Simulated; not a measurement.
# Rh3BTm, PBE: a self-consistent calculation at fixed positions

Program: an electronic-structure code (development build), plane waves with its own PAW datasets. The cell is strained, with displaced atoms. It was generated, and needn't be a real material.

## Input

Lengths are in Å, energies in eV and positions fractional. Keys for the starting density, mixing and convergence are left out.

```yaml
crystal:
  lattice:
    - [4.020343, 0.080248, 0.001608]
    - [0.080248, 4.082744, -0.047031]
    - [0.001608, -0.047031, 3.981044]
  atoms:
    - { symbol: Rh, position: [0.989848, 0.463054, 0.481222] }
    - { symbol: Rh, position: [0.417141, 0.021517, 0.562215] }
    - { symbol: Rh, position: [0.512501, 0.561782, 0.99343] }
    - { symbol: B, position: [0.416024, 0.543989, 0.541242] }
    - { symbol: Tm, position: [0.920796, 0.010244, 0.937027] }
kpoints:
  mp_grid: { grid: [5, 5, 5], shift: [0.0, 0.0, 0.0] }
magnetization:
  spin_polarized: false
scf:
  occupations: { method: tetrahedron }
  lower_state_search: "off"
hamiltonian:
  pseudopotentials: { kind: paw }
  xc: pbe
basis:
  ecutwfc: 420
```

## Result

- Free energy: -32275.4094 eV per cell, -6455.0819 eV per atom (its zero depends on the PAW datasets)
- Valence electrons: 77
- k-points at the start of the run: 63
- Spin: not polarised

Electrons near each atom are the smooth valence density's integral over a sphere (radii in Å: Rh 1.40, B 1.15, Tm 1.40). The spheres may overlap, only waves up to 11 Å⁻¹ are summed, and the values aren't ionic charges.

| Atom | Electrons |
|---|---|
| Rh 1 | 16.90 |
| Rh 2 | 16.94 |
| Rh 3 | 16.86 |
| B 4 | 4.25 |
| Tm 5 | 21.42 |

Long-wave Fourier components of the smooth valence density, as its integral over the cell times exp(-iG·r), in electrons:

| h k l | d, Å | Re | Im |
|---|---|---|---|
| 0 1 0 | 4.080 | 4.50 | -0.45 |
| 1 0 0 | 4.018 | 3.06 | 3.06 |
| 0 0 1 | 3.980 | 3.01 | 11.5 |
| 1 1 0 | 2.921 | 4.96 | -4.83 |
| 0 1 -1 | 2.883 | 5.94 | -3.98 |
| 1 0 1 | 2.830 | 0.64 | 12.1 |
| 1 0 -1 | 2.826 | 1.94 | 12.3 |
| 0 1 1 | 2.816 | 6.62 | 16.3 |
| 1 -1 0 | 2.808 | 5.27 | 7.65 |
| 1 1 -1 | 2.373 | 34.3 | 3.28 |
| 1 1 1 | 2.338 | 31.6 | 9.63 |
| 1 -1 1 | 2.313 | 30.6 | 14.8 |
| 1 -1 -1 | 2.276 | 31.9 | 8.15 |
| 0 2 0 | 2.040 | 29.8 | -5.41 |

This state isn't known to be the ground state.
